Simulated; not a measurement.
# Cs2H6B6, PBE: a self-consistent calculation at fixed positions

Program: an electronic-structure code (development build), plane waves with its own PAW datasets. The cell is a crystal's, with a point defect. It was generated, and needn't be a real material.

## Input

Lengths are in Å, energies in eV and positions fractional. Keys for the starting density, mixing and convergence are left out.

```yaml
crystal:
  lattice:
    - [0.036752, 4.874525, 4.855946]
    - [4.787169, 0.074047, 4.818651]
    - [4.802663, 4.852723, 0.058553]
  atoms:
    - { symbol: Cs, position: [0.248185, 0.242121, 0.259347] }
    - { symbol: Cs, position: [0.745522, 0.751673, 0.74144] }
    - { symbol: H, position: [0.75599, 0.237089, 0.243634] }
    - { symbol: H, position: [0.236249, 0.750574, 0.253754] }
    - { symbol: H, position: [0.244833, 0.754061, 0.762585] }
    - { symbol: H, position: [0.756468, 0.251486, 0.748043] }
    - { symbol: B, position: [0.245651, 0.244831, 0.749381] }
    - { symbol: H, position: [0.756525, 0.751456, 0.245565] }
    - { symbol: B, position: [0.879705, 0.117885, 0.131949] }
    - { symbol: H, position: [0.132081, 0.870793, 0.116572] }
    - { symbol: B, position: [0.122266, 0.86492, 0.893724] }
    - { symbol: B, position: [0.868919, 0.131853, 0.873529] }
    - { symbol: B, position: [0.13572, 0.127742, 0.874895] }
    - { symbol: B, position: [0.878243, 0.878183, 0.126017] }
kpoints:
  mp_grid: { grid: [3, 4, 3], shift: [0.0, 0.0, 0.5] }
magnetization:
  spin_polarized: false
scf:
  occupations: { method: gaussian, width: 0.1522 }
  lower_state_search: "off"
hamiltonian:
  pseudopotentials: { kind: paw }
  xc: pbe
basis:
  ecutwfc: 420
```

## Result

- Free energy: -12360.0606 eV per cell, -882.8615 eV per atom (its zero depends on the PAW datasets)
- Energy extrapolated to zero smearing: -12360.0081 eV per cell
- Valence electrons: 42
- k-points at the start of the run: 19
- Spin: not polarised

Electrons near each atom are the smooth valence density's integral over a sphere (radii in Å: Cs 1.40, H 0.66, B 1.15). The spheres may overlap, only waves up to 11 Å⁻¹ are summed, and the values aren't ionic charges.

| Atom | Electrons |
|---|---|
| Cs 1 | 6.69 |
| Cs 2 | 6.69 |
| H 3 | 0.86 |
| H 4 | 0.59 |
| H 5 | 0.81 |
| H 6 | 0.81 |
| B 7 | 3.31 |
| H 8 | 0.79 |
| B 9 | 3.53 |
| H 10 | 0.63 |
| B 11 | 3.52 |
| B 12 | 3.49 |
| B 13 | 4.23 |
| B 14 | 3.64 |

Long-wave Fourier components of the smooth valence density, as its integral over the cell times exp(-iG·r), in electrons:

| h k l | d, Å | Re | Im |
|---|---|---|---|
| 1 1 1 | 5.612 | 10.1 | -0.87 |
| 1 0 0 | 5.554 | 9.31 | -0.70 |
| 0 0 1 | 5.522 | 8.67 | 2.32 |
| 0 1 0 | 5.498 | 9.57 | -2.49 |
| 1 0 1 | 4.826 | 0.87 | 0.73 |
| 1 1 0 | 4.807 | -3.36 | -0.33 |
| 0 1 1 | 4.776 | -0.22 | -0.25 |
| 2 1 1 | 3.440 | 8.31 | 1.17 |
| 1 1 2 | 3.413 | 10.5 | 1.23 |
| 1 2 1 | 3.396 | 7.23 | 0.08 |
| 1 0 -1 | 3.381 | 7.35 | 0.03 |
| 1 -1 0 | 3.377 | 10.0 | 0.96 |
| 0 1 -1 | 3.372 | 8.10 | -0.56 |
| 2 1 2 | 2.932 | 2.16 | -0.61 |

This state isn't known to be the ground state.
